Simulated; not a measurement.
# Er2BaNiO5, a composed functional: a self-consistent calculation at fixed positions

Program: an electronic-structure code (development build), plane waves with its own PAW datasets. The cell matches entry 1006035 of the Crystallography Open Database, at 0.987 times its volume per atom.

## Input

Lengths are in Å, energies in eV and positions fractional. Keys for the starting density, mixing and convergence are left out.

```yaml
crystal:
  lattice:
    - [-1.86471178, 2.85147003, 5.61150626]
    - [1.86471178, -2.85147003, 5.61150626]
    - [1.86471178, 2.85147003, -5.61150626]
  atoms:
    - { symbol: Er, position: [0.2027, 0.2027, 0.0] }
    - { symbol: Er, position: [0.7973, 0.7973, 0.0] }
    - { symbol: Ba, position: [0.5, 0.0, 0.5] }
    - { symbol: Ni, position: [0.0, 0.5, 0.5] }
    - { symbol: O, position: [0.3883, 0.6486, 0.7397] }
    - { symbol: O, position: [0.9089, 0.6486, 0.2603] }
    - { symbol: O, position: [0.6117, 0.3514, 0.2603] }
    - { symbol: O, position: [0.0911, 0.3514, 0.7397] }
    - { symbol: O, position: [0.0, 0.0, 0.0] }
kpoints:
  mp_grid: { grid: [4, 5, 6], shift: [0.0, 0.5, 0.5] }
magnetization:
  spin_polarized: false
scf:
  occupations: { method: fermi_dirac }
  lower_state_search: "off"
hamiltonian:
  pseudopotentials: { kind: paw }
  xc: { exchange: { pbe: 0.74, slater: 0.26 }, correlation: pbe }
basis:
  ecutwfc: 420
```

## Result

- Free energy: -38538.5243 eV per cell, -4282.0583 eV per atom (its zero depends on the PAW datasets)
- Energy extrapolated to zero smearing: -38537.9242 eV per cell
- Valence electrons: 102
- k-points at the start of the run: 60
- Spin: not polarised

Electrons near each atom are the smooth valence density's integral over a sphere (radii in Å: Er 1.40, Ba 1.40, Ni 1.38, O 0.95). The spheres may overlap, only waves up to 11 Å⁻¹ are summed, and the values aren't ionic charges.

| Atom | Electrons |
|---|---|
| Er 1 | 20.19 |
| Er 2 | 20.19 |
| Ba 3 | 7.36 |
| Ni 4 | 18.18 |
| O 5 | 5.63 |
| O 6 | 5.63 |
| O 7 | 5.63 |
| O 8 | 5.63 |
| O 9 | 5.76 |

Long-wave Fourier components of the smooth valence density, as its integral over the cell times exp(-iG·r), in electrons:

| h k l | d, Å | Re | Im |
|---|---|---|---|
| 1 1 -1 | 5.612 | -9.09 | 0.00 |
| 0 1 -1 | 5.084 | 26.6 | 0.00 |
| 1 0 0 | 5.084 | 26.6 | 0.00 |
| 1 0 -1 | 3.539 | -7.48 | 0.00 |
| 0 1 0 | 3.539 | -7.48 | 0.00 |
| 1 2 -2 | 3.128 | -9.73 | 0.00 |
| 2 1 -1 | 3.128 | -9.73 | 0.00 |
| 0 0 1 | 3.121 | 15.9 | 0.00 |
| 1 -1 0 | 3.121 | 15.9 | 0.00 |
| 1 -1 1 | 2.852 | 31.3 | 0.00 |
| 2 2 -2 | 2.806 | 16.4 | 0.00 |
| 1 1 -2 | 2.728 | -33.8 | 0.00 |
| 2 0 -1 | 2.728 | -33.8 | 0.00 |
| 0 2 -1 | 2.728 | -33.8 | 0.00 |

This state isn't known to be the ground state.
